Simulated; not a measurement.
# Zr2F4V, PBEsol with spin-orbit coupling: a self-consistent calculation at fixed positions

Program: an electronic-structure code (development build), plane waves with its own PAW datasets. The cell is a known structure type with other elements put in, at an estimated volume. It was generated, and needn't be a real material.

## Input

Lengths are in Å, energies in eV and positions fractional. Keys for the starting density, mixing and convergence are left out.

```yaml
crystal:
  lattice:
    - [0.0, 3.56011438, 0.0]
    - [3.56011438, 0.0, 0.0]
    - [1.78005769, 1.78005769, -5.75031358]
  atoms:
    - { symbol: Zr, position: [0.3538, 0.3538, 0.2924] }
    - { symbol: Zr, position: [0.6462, 0.6462, 0.7076] }
    - { symbol: F, position: [0.0, 0.5, 0.0] }
    - { symbol: F, position: [0.5, 0.0, 0.0] }
    - { symbol: V, position: [0.0, 0.0, 0.0], spin: 2, spin_axis: [0.28357, 0.28357, -0.91606] }
    - { symbol: F, position: [0.1546, 0.1546, 0.6908] }
    - { symbol: F, position: [0.8454, 0.8454, 0.3092] }
kpoints:
  mp_grid: { grid: [5, 5, 3], shift: [0.0, 0.0, 0.5] }
magnetization:
  noncollinear: true
  spin_orbit: true
scf:
  occupations: { method: gaussian, width: 0.1774 }
hamiltonian:
  pseudopotentials: { kind: paw_fr }
  xc: pbesol
basis:
  ecutwfc: 420
```

## Result

- Free energy: -14340.1696 eV per cell, -2048.5957 eV per atom (its zero depends on the PAW datasets)
- Energy extrapolated to zero smearing: -14340.1305 eV per cell
- Valence electrons: 65
- k-points at the start of the run: 24
- Spin: spinor wavefunctions, with every site's spin moment under 0.01 μB

Electrons near each atom are the smooth valence density's integral over a sphere (radii in Å: Zr 1.40, F 0.96, V 1.40). The spheres may overlap, only waves up to 11 Å⁻¹ are summed, and the values aren't ionic charges.

| Atom | Electrons |
|---|---|
| Zr 1 | 10.18 |
| Zr 2 | 10.18 |
| F 3 | 6.95 |
| F 4 | 6.95 |
| V 5 | 15.73 |
| F 6 | 6.84 |
| F 7 | 6.84 |

Long-wave Fourier components of the smooth valence density, as its integral over the cell times exp(-iG·r), in electrons:

| h k l | d, Å | Re | Im |
|---|---|---|---|
| 0 0 1 | 5.750 | 14.3 | 0.00 |
| 0 1 1 | 3.401 | 7.32 | 0.00 |
| 1 0 1 | 3.401 | 7.32 | 0.00 |
| 0 1 0 | 3.401 | 7.31 | 0.00 |
| 1 0 0 | 3.401 | 7.31 | 0.00 |
| 0 0 2 | 2.875 | 1.44 | 0.00 |
| 0 1 2 | 2.609 | 7.23 | 0.00 |
| 1 0 2 | 2.609 | 7.23 | 0.00 |
| 0 1 -1 | 2.609 | 7.24 | 0.00 |
| 1 0 -1 | 2.609 | 7.24 | 0.00 |
| 1 -1 0 | 2.517 | 16.8 | 0.00 |
| 1 1 1 | 2.517 | 16.8 | 0.00 |
| 1 1 2 | 2.306 | -7.44 | 0.00 |
| 1 -1 1 | 2.306 | -7.45 | 0.00 |

This state isn't known to be the ground state.
